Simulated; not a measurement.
# Pd4As4S4, PBE: a self-consistent calculation at fixed positions

Program: an electronic-structure code (development build), plane waves with its own PAW datasets. The cell is a known structure type with other elements put in, then strained and with its atoms displaced. It was generated, and needn't be a real material.

## Input

Lengths are in Å, energies in eV and positions fractional. Keys for the starting density, mixing and convergence are left out.

```yaml
crystal:
  lattice:
    - [5.874148, -0.003697, -0.100035]
    - [-0.003697, 5.746247, 0.132635]
    - [-0.100035, 0.132635, 6.091519]
  atoms:
    - { symbol: Pd, position: [0.026022, 0.974262, 0.980498] }
    - { symbol: Pd, position: [0.491359, 0.002937, 0.50387] }
    - { symbol: Pd, position: [0.499463, 0.485539, 0.990594] }
    - { symbol: Pd, position: [0.00713, 0.482702, 0.512327] }
    - { symbol: As, position: [0.638067, 0.589328, 0.600189] }
    - { symbol: As, position: [0.901595, 0.404932, 0.090312] }
    - { symbol: As, position: [0.099004, 0.836203, 0.389528] }
    - { symbol: As, position: [0.358086, 0.131023, 0.902076] }
    - { symbol: S, position: [0.424041, 0.390902, 0.393478] }
    - { symbol: S, position: [0.126708, 0.610029, 0.890201] }
    - { symbol: S, position: [0.878103, 0.107, 0.604479] }
    - { symbol: S, position: [0.629717, 0.860014, 0.114294] }
kpoints:
  mp_grid: { grid: [3, 3, 3], shift: [0.5, 0.0, 0.5] }
magnetization:
  spin_polarized: false
scf:
  occupations: { method: fermi_dirac }
  lower_state_search: "off"
hamiltonian:
  pseudopotentials: { kind: paw }
  xc: pbe
basis:
  ecutwfc: 420
```

## Result

- Free energy: -50925.8304 eV per cell, -4243.8192 eV per atom (its zero depends on the PAW datasets)
- Energy extrapolated to zero smearing: -50925.7538 eV per cell
- Valence electrons: 156
- k-points at the start of the run: 14
- Spin: not polarised

Electrons near each atom are the smooth valence density's integral over a sphere (radii in Å: Pd 1.40, As 1.40, S 1.32). The spheres may overlap, only waves up to 11 Å⁻¹ are summed, and the values aren't ionic charges.

| Atom | Electrons |
|---|---|
| Pd 1 | 17.67 |
| Pd 2 | 17.43 |
| Pd 3 | 17.68 |
| Pd 4 | 17.74 |
| As 5 | 14.37 |
| As 6 | 14.19 |
| As 7 | 14.20 |
| As 8 | 14.34 |
| S 9 | 5.58 |
| S 10 | 5.69 |
| S 11 | 5.42 |
| S 12 | 5.30 |

Long-wave Fourier components of the smooth valence density, as its integral over the cell times exp(-iG·r), in electrons:

| h k l | d, Å | Re | Im |
|---|---|---|---|
| 0 0 1 | 6.084 | 0.72 | 4.21 |
| 1 0 0 | 5.872 | 3.65 | -3.24 |
| 0 1 0 | 5.742 | -6.85 | 1.06 |
| 1 0 -1 | 4.297 | 0.70 | 5.89 |
| 0 1 1 | 4.273 | 5.46 | -14.6 |
| 1 0 1 | 4.156 | 1.68 | -16.7 |
| 1 -1 0 | 4.106 | 0.50 | -24.7 |
| 1 1 0 | 4.105 | -2.22 | -11.7 |
| 0 1 -1 | 4.086 | -3.51 | -15.3 |
| 1 -1 -1 | 3.494 | 28.8 | -14.0 |
| 1 1 1 | 3.417 | 27.4 | -7.18 |
| 1 1 -1 | 3.389 | 20.4 | 4.01 |
| 1 -1 1 | 3.319 | 30.2 | 6.86 |
| 0 0 2 | 3.042 | 61.0 | 2.54 |

This state isn't known to be the ground state.
